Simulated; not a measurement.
# KF6Sb, PBE: a self-consistent calculation at fixed positions

Program: an electronic-structure code (development build), plane waves with its own PAW datasets. The cell is a known structure type with other elements put in, at an estimated volume. It was generated, and needn't be a real material.

## Input

Lengths are in Å, energies in eV and positions fractional. Keys for the starting density, mixing and convergence are left out.

```yaml
crystal:
  lattice:
    - [0.0, 4.07056, 4.07056]
    - [4.07056, 0.0, 4.07056]
    - [4.07056, 4.07056, 0.0]
  atoms:
    - { symbol: K, position: [0.5, 0.5, 0.5] }
    - { symbol: F, position: [0.7971, 0.2029, 0.2029] }
    - { symbol: F, position: [0.2029, 0.7971, 0.2029] }
    - { symbol: F, position: [0.2029, 0.7971, 0.7971] }
    - { symbol: F, position: [0.7971, 0.2029, 0.7971] }
    - { symbol: F, position: [0.2029, 0.2029, 0.7971] }
    - { symbol: F, position: [0.7971, 0.7971, 0.2029] }
    - { symbol: Sb, position: [0.0, 0.0, 0.0] }
kpoints:
  mp_grid: { grid: [4, 4, 4], shift: [0.0, 0.0, 0.0] }
magnetization:
  spin_polarized: false
scf:
  occupations: { method: fermi_dirac, width: 0.0626 }
  lower_state_search: "off"
hamiltonian:
  pseudopotentials: { kind: paw }
  xc: pbe
basis:
  ecutwfc: 420
```

## Result

- Free energy: -12866.9180 eV per cell, -1608.3647 eV per atom (its zero depends on the PAW datasets)
- Energy extrapolated to zero smearing: -12866.9180 eV per cell
- Valence electrons: 66
- k-points at the start of the run: 8
- Spin: not polarised

Electrons near each atom are the smooth valence density's integral over a sphere (radii in Å: K 1.40, F 0.96, Sb 1.40). The spheres may overlap, only waves up to 11 Å⁻¹ are summed, and the values aren't ionic charges.

| Atom | Electrons |
|---|---|
| K 1 | 7.96 |
| F 2 | 7.00 |
| F 3 | 7.00 |
| F 4 | 7.00 |
| F 5 | 7.00 |
| F 6 | 7.00 |
| F 7 | 7.00 |
| Sb 8 | 19.16 |

Long-wave Fourier components of the smooth valence density, as the integral over the cell of the density times exp(-iG·r), in electrons:

| h k l | d, Å | Re | Im |
|---|---|---|---|
| 0 0 1 | 4.700 | 15.7 | 0.00 |
| 0 1 0 | 4.700 | 15.7 | 0.00 |
| 1 0 0 | 4.700 | 15.7 | 0.00 |
| 1 1 1 | 4.700 | 15.7 | 0.00 |
| 0 1 1 | 4.071 | 31.4 | 0.00 |
| 1 0 1 | 4.071 | 31.4 | 0.00 |
| 1 1 0 | 4.071 | 31.4 | 0.00 |
| 0 1 -1 | 2.878 | 6.24 | 0.00 |
| 1 0 -1 | 2.878 | 6.24 | 0.00 |
| 1 1 2 | 2.878 | 6.24 | 0.00 |
| 1 2 1 | 2.878 | 6.24 | 0.00 |
| 1 -1 0 | 2.878 | 6.24 | 0.00 |
| 2 1 1 | 2.878 | 6.24 | 0.00 |
| 0 1 2 | 2.455 | 1.48 | 0.00 |

This state isn't known to be the ground state.
